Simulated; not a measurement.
# F3RbCa, a composed functional: a self-consistent calculation at fixed positions

Program: an electronic-structure code (development build), plane waves with its own PAW datasets. The cell is strained, with displaced atoms. It was generated, and needn't be a real material.

## Input

Lengths are in Å, energies in eV and positions fractional. Keys for the starting density, mixing and convergence are left out.

```yaml
crystal:
  lattice:
    - [4.485466, 0.008274, -0.001949]
    - [0.008274, 4.490689, 0.007299]
    - [-0.001949, 0.007299, 4.498193]
  atoms:
    - { symbol: F, position: [0.991124, 0.496994, 0.493346] }
    - { symbol: F, position: [0.507407, 0.99398, 0.491704] }
    - { symbol: F, position: [0.514604, 0.507991, 0.002131] }
    - { symbol: Rb, position: [0.99449, 0.996234, 0.009586] }
    - { symbol: Ca, position: [0.506234, 0.502953, 0.503775] }
kpoints:
  mp_grid: { grid: [2, 2, 2], shift: [0, 0, 0] }
magnetization:
  spin_polarized: false
scf:
  occupations: { method: fermi_dirac }
hamiltonian:
  pseudopotentials: { kind: paw }
  xc: { exchange: pbe, correlation: pbe, exx: { coeff: 0.353 } }
basis:
  ecutwfc: 420
```

## Result

The hybrid ran on the mesh above. Its free energy and density were then corrected to a 4×4×4 mesh, by adding the change that a PBE run showed between the two meshes.

- Free energy: -7522.8546 eV per cell, -1504.5709 eV per atom (its zero depends on the PAW datasets)
- Valence electrons: 40
- k-points at the start of the run: 8
- Spin: not polarised

Electrons near each atom are the smooth valence density's integral over a sphere (radii in Å: F 0.96, Rb 1.40, Ca 1.40). The spheres may overlap, only waves up to 11 Å⁻¹ are summed, and the values aren't ionic charges.

| Atom | Electrons |
|---|---|
| F 1 | 6.77 |
| F 2 | 6.77 |
| F 3 | 6.77 |
| Rb 4 | 7.45 |
| Ca 5 | 8.62 |

Long-wave Fourier components of the smooth valence density, as the integral over the cell of the density times exp(-iG·r), in electrons:

| h k l | d, Å | Re | Im |
|---|---|---|---|
| 0 0 1 | 4.498 | -7.67 | -0.90 |
| 0 1 0 | 4.491 | -7.67 | 0.73 |
| 1 0 0 | 4.485 | -7.65 | 1.76 |
| 0 1 1 | 3.183 | 4.64 | -0.21 |
| 1 1 0 | 3.179 | 4.56 | -1.28 |
| 1 0 -1 | 3.178 | 4.58 | 0.14 |
| 1 0 1 | 3.175 | 4.65 | -0.41 |
| 0 1 -1 | 3.173 | 4.59 | 0.57 |
| 1 -1 0 | 3.168 | 4.61 | -0.04 |
| 1 1 1 | 2.598 | 13.7 | 0.42 |
| 1 1 -1 | 2.594 | 13.7 | -0.24 |
| 1 -1 -1 | 2.594 | 13.7 | -0.65 |
| 1 -1 1 | 2.586 | 13.7 | 0.01 |
| 0 0 2 | 2.249 | 20.4 | 0.23 |

This state isn't known to be the ground state.
